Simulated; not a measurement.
# GaAs, a composed functional: a self-consistent calculation at fixed positions

Program: an electronic-structure code (development build), plane waves with its own PAW datasets. The cell is strained, with displaced atoms. It was generated, and needn't be a real material.

## Input

Lengths are in Å, energies in eV and positions fractional. Keys for the starting density, mixing and convergence are left out.

```yaml
crystal:
  lattice:
    - [0.007235, 2.835097, 2.853394]
    - [2.817807, 0.007642, 2.852986]
    - [2.813838, 2.830721, 0.011611]
  atoms:
    - { symbol: Ga, position: [0.009747, 0.998136, 0.975059] }
    - { symbol: As, position: [0.266624, 0.238028, 0.227844] }
kpoints:
  mp_grid: { grid: [6, 6, 6], shift: [0.0, 0.0, 0.5] }
magnetization:
  spin_polarized: false
scf:
  occupations: { method: fermi_dirac }
  lower_state_search: "off"
hamiltonian:
  pseudopotentials: { kind: paw }
  xc: { exchange: slater, correlation: lyp }
basis:
  ecutwfc: 420
```

## Result

- Free energy: -8409.9302 eV per cell, -4204.9651 eV per atom (its zero depends on the PAW datasets)
- Energy extrapolated to zero smearing: -8409.9300 eV per cell
- Valence electrons: 28
- k-points at the start of the run: 108
- Spin: not polarised

Electrons near each atom are the smooth valence density's integral over a sphere (radii in Å: Ga 1.40, As 1.40). The spheres may overlap, only waves up to 11 Å⁻¹ are summed, and the values aren't ionic charges.

| Atom | Electrons |
|---|---|
| Ga 1 | 12.13 |
| As 2 | 14.20 |

Long-wave Fourier components of the smooth valence density, as its integral over the cell times exp(-iG·r), in electrons:

| h k l | d, Å | Re | Im |
|---|---|---|---|
| 1 1 1 | 3.277 | 8.26 | 11.6 |
| 1 0 0 | 3.266 | 8.35 | -11.2 |
| 0 1 0 | 3.266 | 10.3 | -10.5 |
| 0 0 1 | 3.260 | 10.8 | -9.04 |
| 1 1 0 | 2.847 | -0.92 | -0.15 |
| 1 0 1 | 2.829 | -0.93 | 0.50 |
| 0 1 1 | 2.812 | -0.79 | -0.58 |
| 2 1 1 | 2.011 | 14.1 | 0.36 |
| 1 2 1 | 2.005 | 13.9 | 2.14 |
| 0 1 -1 | 2.003 | 14.0 | -1.46 |
| 1 0 -1 | 1.997 | 13.7 | -3.21 |
| 1 1 2 | 1.996 | 13.6 | 3.56 |
| 1 -1 0 | 1.993 | 13.9 | -1.77 |
| 2 2 1 | 1.718 | 6.52 | -5.62 |

This state isn't known to be the ground state.
